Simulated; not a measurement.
# Ru4As4Lu4, PBE: a self-consistent calculation at fixed positions

Program: an electronic-structure code (development build), plane waves with its own PAW datasets. The cell is a known structure type with other elements put in, then strained and with its atoms displaced. It was generated, and needn't be a real material.

## Input

Lengths are in Å, energies in eV and positions fractional. Keys for the starting density, mixing and convergence are left out.

```yaml
crystal:
  lattice:
    - [7.059919, -0.07748, 0.022267]
    - [-0.048026, 4.378894, -0.009072]
    - [0.023674, -0.01556, 7.469419]
  atoms:
    - { symbol: Ru, position: [0.213293, 0.228813, 0.557434] }
    - { symbol: Ru, position: [0.32566, 0.776584, 0.05551] }
    - { symbol: Ru, position: [0.640684, 0.266479, 0.983113] }
    - { symbol: Ru, position: [0.855817, 0.805027, 0.41776] }
    - { symbol: As, position: [0.798195, 0.248307, 0.622119] }
    - { symbol: As, position: [0.739775, 0.809267, 0.139601] }
    - { symbol: As, position: [0.304138, 0.24878, 0.876531] }
    - { symbol: As, position: [0.207391, 0.71609, 0.401528] }
    - { symbol: Lu, position: [0.458671, 0.280454, 0.298951] }
    - { symbol: Lu, position: [0.994312, 0.704928, 0.801791] }
    - { symbol: Lu, position: [0.01061, 0.241074, 0.229339] }
    - { symbol: Lu, position: [0.519474, 0.698486, 0.743371] }
kpoints:
  mp_grid: { grid: [3, 4, 3], shift: [0.5, 0.5, 0.0] }
magnetization:
  spin_polarized: false
scf:
  occupations: { method: fermi_dirac }
  lower_state_search: "off"
hamiltonian:
  pseudopotentials: { kind: paw }
  xc: pbe
basis:
  ecutwfc: 420
```

## Result

- Free energy: -101875.3917 eV per cell, -8489.6160 eV per atom (its zero depends on the PAW datasets)
- Energy extrapolated to zero smearing: -101875.2806 eV per cell
- Valence electrons: 224
- k-points at the start of the run: 18
- Spin: not polarised

Electrons near each atom are the smooth valence density's integral over a sphere (radii in Å: Ru 1.40, As 1.40, Lu 1.40). The spheres may overlap, only waves up to 11 Å⁻¹ are summed, and the values aren't ionic charges.

| Atom | Electrons |
|---|---|
| Ru 1 | 15.36 |
| Ru 2 | 15.19 |
| Ru 3 | 15.26 |
| Ru 4 | 15.45 |
| As 5 | 14.14 |
| As 6 | 14.47 |
| As 7 | 14.44 |
| As 8 | 14.45 |
| Lu 9 | 23.09 |
| Lu 10 | 22.85 |
| Lu 11 | 23.08 |
| Lu 12 | 23.01 |

Long-wave Fourier components of the smooth valence density, as its integral over the cell times exp(-iG·r), in electrons:

| h k l | d, Å | Re | Im |
|---|---|---|---|
| 0 0 1 | 7.469 | 1.81 | -4.91 |
| 1 0 0 | 7.059 | -0.45 | -7.61 |
| 1 0 1 | 5.146 | -19.3 | -1.43 |
| 1 0 -1 | 5.114 | -13.7 | 10.6 |
| 0 1 0 | 4.378 | -6.20 | -3.47 |
| 0 1 -1 | 3.784 | 28.0 | 19.6 |
| 0 1 1 | 3.770 | -27.6 | -5.90 |
| 1 -1 0 | 3.758 | 16.5 | -2.89 |
| 0 0 2 | 3.735 | -31.9 | 13.1 |
| 1 1 0 | 3.684 | -2.28 | 13.5 |
| 2 0 0 | 3.529 | 12.3 | 13.9 |
| 1 -1 1 | 3.366 | -4.23 | -9.35 |
| 1 -1 -1 | 3.348 | -16.0 | 2.93 |
| 1 0 2 | 3.310 | 17.3 | -5.62 |

This state isn't known to be the ground state.
